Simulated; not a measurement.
# Mn24Sn12, r2SCAN: a self-consistent calculation at fixed positions

Program: an electronic-structure code (development build), plane waves with its own PAW datasets. The cell is a slab in vacuum. It was generated, and needn't be a real material.

## Input

Lengths are in Å, energies in eV and positions fractional. Keys for the starting density, mixing and convergence are left out.

```yaml
crystal:
  lattice:
    - [10.334482, 0.0, 0.0]
    - [-0.068598, 3.934764, 0.0]
    - [0.0, 0.0, 30.61863753]
  atoms:
    - { symbol: Mn, position: [0.768003, 0.01078, 0.32159503] }
    - { symbol: Mn, position: [0.462353, 0.053123, 0.40147983] }
    - { symbol: Mn, position: [0.167462, 0.068072, 0.4827935] }
    - { symbol: Mn, position: [0.853397, 0.080506, 0.56104243] }
    - { symbol: Mn, position: [0.552775, 0.099523, 0.64193046] }
    - { symbol: Mn, position: [0.252163, 0.136608, 0.71853654] }
    - { symbol: Mn, position: [0.927467, 0.503266, 0.27986713] }
    - { symbol: Mn, position: [0.618649, 0.514621, 0.35955268] }
    - { symbol: Mn, position: [0.316291, 0.537214, 0.44095938] }
    - { symbol: Mn, position: [0.020353, 0.58069, 0.52099847] }
    - { symbol: Mn, position: [0.711969, 0.609671, 0.60085846] }
    - { symbol: Mn, position: [0.417135, 0.634928, 0.68025172] }
    - { symbol: Mn, position: [0.49433, 0.012567, 0.31096342] }
    - { symbol: Mn, position: [0.194261, 0.022029, 0.38889913] }
    - { symbol: Mn, position: [0.890188, 0.046347, 0.46699145] }
    - { symbol: Mn, position: [0.587269, 0.108666, 0.54663125] }
    - { symbol: Mn, position: [0.283699, 0.119486, 0.62996301] }
    - { symbol: Mn, position: [0.973137, 0.144118, 0.70881512] }
    - { symbol: Mn, position: [0.20525, 0.507747, 0.29368753] }
    - { symbol: Mn, position: [0.896298, 0.53158, 0.37579975] }
    - { symbol: Mn, position: [0.604078, 0.582606, 0.45262214] }
    - { symbol: Mn, position: [0.297162, 0.589803, 0.5339265] }
    - { symbol: Mn, position: [0.991956, 0.600882, 0.61353142] }
    - { symbol: Mn, position: [0.685137, 0.617744, 0.6890017] }
    - { symbol: Sn, position: [0.033, 0.03179, 0.32610415] }
    - { symbol: Sn, position: [0.725659, 0.048172, 0.40311493] }
    - { symbol: Sn, position: [0.425628, 0.070054, 0.48300826] }
    - { symbol: Sn, position: [0.112553, 0.084232, 0.56027024] }
    - { symbol: Sn, position: [0.811385, 0.112984, 0.64421913] }
    - { symbol: Sn, position: [0.514127, 0.130308, 0.72239131] }
    - { symbol: Sn, position: [0.669734, 0.517836, 0.2776087] }
    - { symbol: Sn, position: [0.363202, 0.505799, 0.35849595] }
    - { symbol: Sn, position: [0.061255, 0.560196, 0.43551759] }
    - { symbol: Sn, position: [0.758644, 0.55262, 0.51856792] }
    - { symbol: Sn, position: [0.46049, 0.593038, 0.59900705] }
    - { symbol: Sn, position: [0.145388, 0.617759, 0.67607676] }
kpoints:
  mp_grid: { grid: [2, 5, 1], shift: [0.0, 0.5, 0.0] }
magnetization:
  spin_polarized: false
scf:
  occupations: { method: fermi_dirac }
  lower_state_search: "off"
hamiltonian:
  pseudopotentials: { kind: paw }
  xc: r2scan
efield:
  axis: 3
  dipole_correction: true
  amplitude: -0.109
basis:
  ecutwfc: 500
```

## Result

- Free energy: -166107.8669 eV per cell, -4614.1074 eV per atom (its zero depends on the PAW datasets)
- Energy extrapolated to zero smearing: -166106.4784 eV per cell
- Valence electrons: 528
- k-points at the start of the run: 6
- Spin: not polarised

Electrons near each atom are the smooth valence density's integral over a sphere (radii in Å: Mn 1.40, Sn 1.40). The spheres may overlap, only waves up to 11 Å⁻¹ are summed, and the values aren't ionic charges.

| Atom | Electrons |
|---|---|
| Mn 1 | 14.55 |
| Mn 2 | 14.66 |
| Mn 3 | 14.63 |
| Mn 4 | 14.64 |
| Mn 5 | 14.74 |
| Mn 6 | 14.27 |
| Mn 7 | 14.20 |
| Mn 8 | 14.63 |
| Mn 9 | 14.62 |
| Mn 10 | 14.65 |
| Mn 11 | 14.67 |
| Mn 12 | 14.63 |
| Mn 13 | 14.15 |
| Mn 14 | 14.37 |
| Mn 15 | 14.26 |
| Mn 16 | 14.32 |
| Mn 17 | 14.25 |
| Mn 18 | 14.01 |
| Mn 19 | 14.02 |
| Mn 20 | 14.32 |
| Mn 21 | 14.29 |
| Mn 22 | 14.26 |
| Mn 23 | 14.29 |
| Mn 24 | 14.23 |
| Sn 25 | 12.45 |
| Sn 26 | 12.60 |
| Sn 27 | 12.58 |
| Sn 28 | 12.62 |
| Sn 29 | 12.59 |
| Sn 30 | 12.45 |
| Sn 31 | 12.40 |
| Sn 32 | 12.62 |
| Sn 33 | 12.57 |
| Sn 34 | 12.61 |
| Sn 35 | 12.61 |
| Sn 36 | 12.50 |

Long-wave Fourier components of the smooth valence density, as its integral over the cell times exp(-iG·r), in electrons:

| h k l | d, Å | Re | Im |
|---|---|---|---|
| 0 0 1 | 30.619 | -350 | 1.70 |
| 0 0 2 | 15.309 | 23.5 | -0.32 |
| 1 0 0 | 10.333 | -12.4 | 8.32 |
| 0 0 3 | 10.206 | 116 | -2.88 |
| 1 0 1 | 9.790 | 19.8 | -14.4 |
| 1 0 -1 | 9.790 | -11.0 | 8.40 |
| 1 0 2 | 8.565 | 16.2 | -7.79 |
| 1 0 -2 | 8.565 | 8.80 | -7.54 |
| 0 0 4 | 7.655 | -26.1 | 3.82 |
| 1 0 3 | 7.261 | -59.0 | 35.1 |
| 1 0 -3 | 7.261 | 8.95 | -5.21 |
| 1 0 4 | 6.151 | 58.7 | -37.4 |
| 1 0 -4 | 6.151 | -7.78 | 5.45 |
| 0 0 5 | 6.124 | -65.7 | -0.72 |

This state isn't known to be the ground state.
